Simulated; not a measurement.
# O6B2Tl6, PBE: a self-consistent calculation at fixed positions

Program: an electronic-structure code (development build), plane waves with its own PAW datasets. The cell is disordered. It was generated, and needn't be a real material.

## Input

Lengths are in Å, energies in eV and positions fractional. Keys for the starting density, mixing and convergence are left out.

```yaml
crystal:
  lattice:
    - [6.573242, -0.318859, 0.039919]
    - [-0.369686, 6.488006, 0.846322]
    - [0.777495, 0.102521, 6.654165]
  atoms:
    - { symbol: O, position: [0.592748, 0.402496, 0.744937] }
    - { symbol: O, position: [0.512293, 0.588943, 0.199131] }
    - { symbol: O, position: [0.720422, 0.823523, 0.279085] }
    - { symbol: O, position: [0.101792, 0.047078, 0.462124] }
    - { symbol: O, position: [0.970245, 0.280462, 0.723122] }
    - { symbol: O, position: [0.38837, 0.997105, 0.304087] }
    - { symbol: B, position: [0.311656, 0.224589, 0.638771] }
    - { symbol: B, position: [0.709916, 0.280436, 0.049039] }
    - { symbol: Tl, position: [0.505951, 0.934722, 0.921665] }
    - { symbol: Tl, position: [0.054767, 0.059148, 0.066001] }
    - { symbol: Tl, position: [0.098371, 0.498248, 0.241097] }
    - { symbol: Tl, position: [0.33993, 0.661948, 0.593403] }
    - { symbol: Tl, position: [0.710919, 0.160732, 0.468013] }
    - { symbol: Tl, position: [0.889019, 0.671698, 0.845147] }
kpoints:
  mp_grid: { grid: [3, 3, 3], shift: [0.0, 0.5, 0.0] }
magnetization:
  spin_polarized: false
scf:
  occupations: { method: fermi_dirac }
  lower_state_search: "off"
hamiltonian:
  pseudopotentials: { kind: paw }
  xc: pbe
basis:
  ecutwfc: 420
```

## Result

- Free energy: -72357.2317 eV per cell, -5168.3737 eV per atom (its zero depends on the PAW datasets)
- Energy extrapolated to zero smearing: -72357.1069 eV per cell
- Valence electrons: 120
- k-points at the start of the run: 14
- Spin: not polarised

Electrons near each atom are the smooth valence density's integral over a sphere (radii in Å: O 0.95, B 1.15, Tl 1.40). The spheres may overlap, only waves up to 11 Å⁻¹ are summed, and the values aren't ionic charges.

| Atom | Electrons |
|---|---|
| O 1 | 5.34 |
| O 2 | 5.28 |
| O 3 | 5.27 |
| O 4 | 5.27 |
| O 5 | 5.32 |
| O 6 | 5.28 |
| B 7 | 1.93 |
| B 8 | 1.96 |
| Tl 9 | 11.16 |
| Tl 10 | 11.17 |
| Tl 11 | 11.13 |
| Tl 12 | 11.14 |
| Tl 13 | 11.12 |
| Tl 14 | 11.16 |

Long-wave Fourier components of the smooth valence density, as the integral over the cell of the density times exp(-iG·r), in electrons:

| h k l | d, Å | Re | Im |
|---|---|---|---|
| 0 0 1 | 6.574 | -0.41 | -2.45 |
| 1 0 0 | 6.484 | 0.99 | 2.11 |
| 0 1 0 | 6.443 | 7.26 | 2.91 |
| 0 1 1 | 4.995 | 3.05 | 1.40 |
| 1 0 1 | 4.970 | 0.03 | 1.07 |
| 1 -1 0 | 4.878 | -8.77 | 11.1 |
| 1 0 -1 | 4.329 | 11.6 | 6.92 |
| 1 1 0 | 4.314 | 1.61 | -8.12 |
| 0 1 -1 | 4.289 | 2.80 | 14.4 |
| 1 1 1 | 3.976 | -14.5 | -2.80 |
| 1 -1 -1 | 3.938 | -0.77 | -4.68 |
| 1 -1 1 | 3.897 | 17.1 | -11.2 |
| 1 1 -1 | 3.325 | -15.9 | -11.0 |
| 0 0 2 | 3.287 | -7.10 | 2.88 |

This state isn't known to be the ground state.
